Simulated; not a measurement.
# Cu4NiSi2S7, PBE: a self-consistent calculation at fixed positions

Program: an electronic-structure code (development build), plane waves with its own PAW datasets. The cell is a slab in vacuum. It was generated, and needn't be a real material.

## Input

Lengths are in Å, energies in eV and positions fractional. Keys for the starting density, mixing and convergence are left out.

```yaml
crystal:
  lattice:
    - [6.465148, 0.0, 0.0]
    - [1.110665, 8.295135, 0.0]
    - [0.0, 0.0, 21.35173486]
  atoms:
    - { symbol: Cu, position: [0.39665, 0.886865, 0.40771955] }
    - { symbol: Cu, position: [0.314135, 0.140481, 0.52757191] }
    - { symbol: Ni, position: [0.902819, 0.999951, 0.46144483] }
    - { symbol: Cu, position: [0.101539, 0.59479, 0.51077113] }
    - { symbol: Cu, position: [0.631294, 0.459704, 0.44594438] }
    - { symbol: Si, position: [0.54791, 0.758752, 0.5715916] }
    - { symbol: Si, position: [0.84751, 0.316503, 0.60190589] }
    - { symbol: S, position: [0.42391, 0.654917, 0.48262758] }
    - { symbol: S, position: [0.105996, 0.408016, 0.59795466] }
    - { symbol: S, position: [0.886887, 0.823267, 0.52531454] }
    - { symbol: S, position: [0.689811, 0.208239, 0.51063186] }
    - { symbol: S, position: [0.389738, 0.921658, 0.59309499] }
    - { symbol: S, position: [0.207366, 0.09149, 0.42827805] }
    - { symbol: S, position: [0.990938, 0.511625, 0.39809412] }
kpoints:
  mp_grid: { grid: [3, 2, 1], shift: [0.5, 0.5, 0.0] }
magnetization:
  spin_polarized: false
scf:
  occupations: { method: gaussian, width: 0.0784 }
  lower_state_search: "off"
hamiltonian:
  pseudopotentials: { kind: paw }
  xc: pbe
efield:
  axis: 3
  dipole_correction: true
  amplitude: -0.249
basis:
  ecutwfc: 420
```

## Result

- Free energy: -39919.4834 eV per cell, -2851.3917 eV per atom (its zero depends on the PAW datasets)
- Energy extrapolated to zero smearing: -39919.4542 eV per cell
- Valence electrons: 144
- k-points at the start of the run: 3
- Spin: not polarised

Electrons near each atom are the smooth valence density's integral over a sphere (radii in Å: Cu 1.40, Ni 1.38, Si 1.40, S 1.32). The spheres may overlap, only waves up to 11 Å⁻¹ are summed, and the values aren't ionic charges.

| Atom | Electrons |
|---|---|
| Cu 1 | 18.45 |
| Cu 2 | 18.34 |
| Ni 3 | 17.65 |
| Cu 4 | 18.51 |
| Cu 5 | 18.37 |
| Si 6 | 4.29 |
| Si 7 | 3.41 |
| S 8 | 5.49 |
| S 9 | 5.48 |
| S 10 | 5.45 |
| S 11 | 5.24 |
| S 12 | 5.84 |
| S 13 | 5.45 |
| S 14 | 4.94 |

Long-wave Fourier components of the smooth valence density, as its integral over the cell times exp(-iG·r), in electrons:

| h k l | d, Å | Re | Im |
|---|---|---|---|
| 0 0 1 | 21.352 | -132 | -11.0 |
| 0 0 2 | 10.676 | 102 | 19.7 |
| 0 1 0 | 8.295 | 8.77 | 4.83 |
| 0 1 1 | 7.732 | -1.47 | -7.23 |
| 0 1 -1 | 7.732 | -14.1 | -0.49 |
| 0 0 3 | 7.117 | -63.4 | -23.8 |
| 0 1 2 | 6.550 | -5.18 | 6.50 |
| 0 1 -2 | 6.550 | 15.0 | -4.03 |
| 1 0 0 | 6.408 | -2.13 | -17.0 |
| 1 0 1 | 6.138 | 3.82 | 20.3 |
| 1 0 -1 | 6.138 | -2.18 | 9.63 |
| 1 0 2 | 5.494 | -4.06 | -18.9 |
| 1 0 -2 | 5.494 | 9.96 | -0.82 |
| 1 1 0 | 5.432 | -3.58 | -13.3 |

This state isn't known to be the ground state.
